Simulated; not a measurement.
# Sr2Ba2, PBEsol: a self-consistent calculation at fixed positions

Program: an electronic-structure code (development build), plane waves with its own PAW datasets. The cell is a known structure type with other elements put in, at an estimated volume. It was generated, and needn't be a real material.

## Input

Lengths are in Å, energies in eV and positions fractional. Keys for the starting density, mixing and convergence are left out.

```yaml
crystal:
  lattice:
    - [2.762179, 4.784234, 0.0]
    - [-2.762179, 4.784234, 0.0]
    - [0.0, 0.0, 5.920906]
  atoms:
    - { symbol: Sr, position: [0.0, 0.0, 0.0] }
    - { symbol: Sr, position: [0.0, 0.0, 0.5] }
    - { symbol: Ba, position: [0.3333, 0.3334, 0.25] }
    - { symbol: Ba, position: [0.6666, 0.6667, 0.75] }
kpoints:
  mp_grid: { grid: [4, 4, 3], shift: [0.0, 0.0, 0.5] }
magnetization:
  spin_polarized: false
scf:
  occupations: { method: fermi_dirac }
  lower_state_search: "off"
hamiltonian:
  pseudopotentials: { kind: paw }
  xc: pbesol
basis:
  ecutwfc: 420
```

## Result

- Free energy: -18705.9829 eV per cell, -4676.4957 eV per atom (its zero depends on the PAW datasets)
- Energy extrapolated to zero smearing: -18705.8594 eV per cell
- Valence electrons: 40
- k-points at the start of the run: 14
- Spin: not polarised

Electrons near each atom are the smooth valence density's integral over a sphere (radii in Å: Sr 1.40, Ba 1.40). The spheres may overlap, only waves up to 11 Å⁻¹ are summed, and the values aren't ionic charges.

| Atom | Electrons |
|---|---|
| Sr 1 | 8.27 |
| Sr 2 | 8.27 |
| Ba 3 | 7.44 |
| Ba 4 | 7.44 |

Long-wave Fourier components of the smooth valence density, as its integral over the cell times exp(-iG·r), in electrons:

| h k l | d, Å | Re | Im |
|---|---|---|---|
| 0 1 0 | 4.784 | 7.71 | 0.00 |
| 1 0 0 | 4.784 | 7.71 | 0.00 |
| 1 1 0 | 4.784 | 7.71 | 0.00 |
| 0 1 1 | 3.721 | -8.02 | 0.00 |
| 0 1 -1 | 3.721 | 8.02 | 0.00 |
| 1 0 1 | 3.721 | -8.02 | 0.00 |
| 1 0 -1 | 3.721 | 8.02 | 0.00 |
| 1 1 1 | 3.721 | 8.02 | 0.00 |
| 1 1 -1 | 3.721 | -8.02 | 0.00 |
| 0 0 2 | 2.961 | 1.82 | 0.00 |
| 1 -1 0 | 2.762 | 14.1 | 0.00 |
| 1 2 0 | 2.762 | 14.1 | 0.00 |
| 2 1 0 | 2.762 | 14.1 | 0.00 |
| 0 1 2 | 2.518 | 9.49 | 0.00 |

This state isn't known to be the ground state.
